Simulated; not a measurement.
# Cl4Mn4Ru4, PBE: a self-consistent calculation at fixed positions

Program: an electronic-structure code (development build), plane waves with its own PAW datasets. The cell is a known structure type with other elements put in, then strained and with its atoms displaced. It was generated, and needn't be a real material.

## Input

Lengths are in Å, energies in eV and positions fractional. Keys for the starting density, mixing and convergence are left out.

```yaml
crystal:
  lattice:
    - [6.192274, -0.094269, 0.028436]
    - [-0.060187, 4.10012, -0.208836]
    - [0.032717, -0.376335, 7.574529]
  atoms:
    - { symbol: Cl, position: [0.737722, 0.2816, 0.408988] }
    - { symbol: Cl, position: [0.776453, 0.723609, 0.874544] }
    - { symbol: Cl, position: [0.294756, 0.243447, 0.125556] }
    - { symbol: Cl, position: [0.237213, 0.733818, 0.632982] }
    - { symbol: Mn, position: [0.033896, 0.248749, 0.849392] }
    - { symbol: Mn, position: [0.466305, 0.780179, 0.330419] }
    - { symbol: Mn, position: [0.512132, 0.24835, 0.681521] }
    - { symbol: Mn, position: [0.967039, 0.761941, 0.176255] }
    - { symbol: Ru, position: [0.136805, 0.23827, 0.428973] }
    - { symbol: Ru, position: [0.354034, 0.742081, 0.943767] }
    - { symbol: Ru, position: [0.644412, 0.260885, 0.065433] }
    - { symbol: Ru, position: [0.879156, 0.757778, 0.580015] }
kpoints:
  mp_grid: { grid: [3, 5, 3], shift: [0.5, 0.0, 0.0] }
magnetization:
  spin_polarized: false
scf:
  occupations: { method: fermi_dirac }
  lower_state_search: "off"
hamiltonian:
  pseudopotentials: { kind: paw }
  xc: pbe
basis:
  ecutwfc: 420
```

## Result

- Free energy: -43412.2281 eV per cell, -3617.6857 eV per atom (its zero depends on the PAW datasets)
- Energy extrapolated to zero smearing: -43411.7456 eV per cell
- Valence electrons: 152
- k-points at the start of the run: 23
- Spin: not polarised

Electrons near each atom are the smooth valence density's integral over a sphere (radii in Å: Cl 1.28, Mn 1.40, Ru 1.40). The spheres may overlap, only waves up to 11 Å⁻¹ are summed, and the values aren't ionic charges.

| Atom | Electrons |
|---|---|
| Cl 1 | 6.33 |
| Cl 2 | 6.36 |
| Cl 3 | 6.49 |
| Cl 4 | 6.42 |
| Mn 5 | 14.14 |
| Mn 6 | 14.06 |
| Mn 7 | 14.09 |
| Mn 8 | 14.05 |
| Ru 9 | 14.99 |
| Ru 10 | 15.03 |
| Ru 11 | 15.10 |
| Ru 12 | 15.22 |

Long-wave Fourier components of the smooth valence density, as its integral over the cell times exp(-iG·r), in electrons:

| h k l | d, Å | Re | Im |
|---|---|---|---|
| 0 0 1 | 7.545 | 2.34 | 0.48 |
| 1 0 0 | 6.190 | 1.30 | -2.81 |
| 1 0 1 | 4.801 | -6.79 | 2.24 |
| 1 0 -1 | 4.770 | -6.55 | -1.33 |
| 0 1 0 | 4.083 | 1.53 | -0.22 |
| 0 0 2 | 3.773 | 6.61 | 0.73 |
| 0 1 -1 | 3.752 | -12.6 | 1.90 |
| 1 -1 0 | 3.455 | 0.13 | -5.55 |
| 0 1 1 | 3.450 | 7.86 | -3.95 |
| 1 1 0 | 3.364 | 0.38 | 1.78 |
| 1 -1 1 | 3.252 | -11.7 | 2.63 |
| 1 0 2 | 3.231 | 17.5 | 1.53 |
| 1 0 -2 | 3.212 | -13.5 | -1.25 |
| 1 1 -1 | 3.167 | 18.7 | -0.54 |

This state isn't known to be the ground state.
